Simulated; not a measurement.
# Fe2Tl4H4, PBE +U: a self-consistent calculation at fixed positions

Program: an electronic-structure code (development build), plane waves with its own PAW datasets. The cell is a known structure type with other elements put in, at an estimated volume. It was generated, and needn't be a real material.

## Input

Lengths are in Å, energies in eV and positions fractional. Keys for the starting density, mixing and convergence are left out.

```yaml
crystal:
  lattice:
    - [3.55981207, 0.0, 0.0]
    - [1.77990604, -7.57512218, 0.0]
    - [0.0, 0.0, -4.59087095]
  atoms:
    - { symbol: Fe, position: [0.6828, 0.6344, 0.75], spin: 0.11 }
    - { symbol: Fe, position: [0.3172, 0.3656, 0.25], spin: -0.11 }
    - { symbol: Tl, position: [0.2902, 0.4196, 0.75] }
    - { symbol: Tl, position: [0.7098, 0.5804, 0.25] }
    - { symbol: Tl, position: [0.082, 0.836, 0.75] }
    - { symbol: Tl, position: [0.918, 0.164, 0.25] }
    - { symbol: H, position: [0.0186, 0.9628, 0.6076] }
    - { symbol: H, position: [0.9814, 0.0372, 0.1076] }
    - { symbol: H, position: [0.9814, 0.0372, 0.3924] }
    - { symbol: H, position: [0.0186, 0.9628, 0.8924] }
kpoints:
  mp_grid: { grid: [5, 3, 4], shift: [0.5, 0.0, 0.5] }
magnetization:
  spin_polarized: true
scf:
  occupations: { method: fermi_dirac }
  lower_state_search: "off"
hamiltonian:
  pseudopotentials: { kind: paw }
  xc: pbe
  hubbard:
    projectors: all-electron-ortho-atomic
    sites: [{ species: Fe, l: d, u_eff: 1.6 }]
total_charge: 1
basis:
  ecutwfc: 420
```

## Result

- Free energy: -54775.8223 eV per cell, -5477.5822 eV per atom (its zero depends on the PAW datasets)
- Valence electrons: 87
- Spin: collinear
- Total spin moment of the cell: about 0.0 μB

Electrons near each atom are the smooth valence density's integral over a sphere (radii in Å: Fe 1.40, Tl 1.40, H 0.66). The spheres may overlap, only waves up to 11 Å⁻¹ are summed, and the values aren't ionic charges. The spin moments are the program's own, from other spheres that don't overlap.

| Atom | Electrons | Spin moment, μB |
|---|---|---|
| Fe 1 | 16.60 | 1.87 |
| Fe 2 | 16.60 | -1.87 |
| Tl 3 | 11.79 | 0.00 |
| Tl 4 | 11.79 | 0.00 |
| Tl 5 | 12.63 | 0.01 |
| Tl 6 | 12.63 | -0.01 |
| H 7 | 1.27 | 0.00 |
| H 8 | 1.27 | 0.00 |
| H 9 | 1.27 | 0.00 |
| H 10 | 1.27 | 0.00 |

Long-wave Fourier components of the smooth valence density, as its integral over the cell times exp(-iG·r), in electrons:

| h k l | d, Å | Re | Im |
|---|---|---|---|
| 0 1 0 | 7.575 | -24.9 | 0.00 |
| 0 1 1 | 3.926 | -26.4 | 0.00 |
| 0 1 -1 | 3.926 | 26.4 | 0.00 |
| 0 2 0 | 3.788 | 0.67 | 0.00 |
| 1 0 0 | 3.465 | 2.29 | 0.00 |
| 1 1 0 | 3.465 | 2.29 | 0.00 |
| 0 2 1 | 2.922 | -1.32 | 0.00 |
| 0 2 -1 | 2.922 | 1.32 | 0.00 |
| 1 2 0 | 2.910 | 33.5 | 0.00 |
| 1 -1 0 | 2.910 | 33.5 | 0.00 |
| 1 0 1 | 2.766 | -1.55 | 0.00 |
| 1 0 -1 | 2.766 | 1.55 | 0.00 |
| 1 1 1 | 2.766 | 1.55 | 0.00 |
| 1 1 -1 | 2.766 | -1.55 | 0.00 |

This state isn't known to be the ground state.
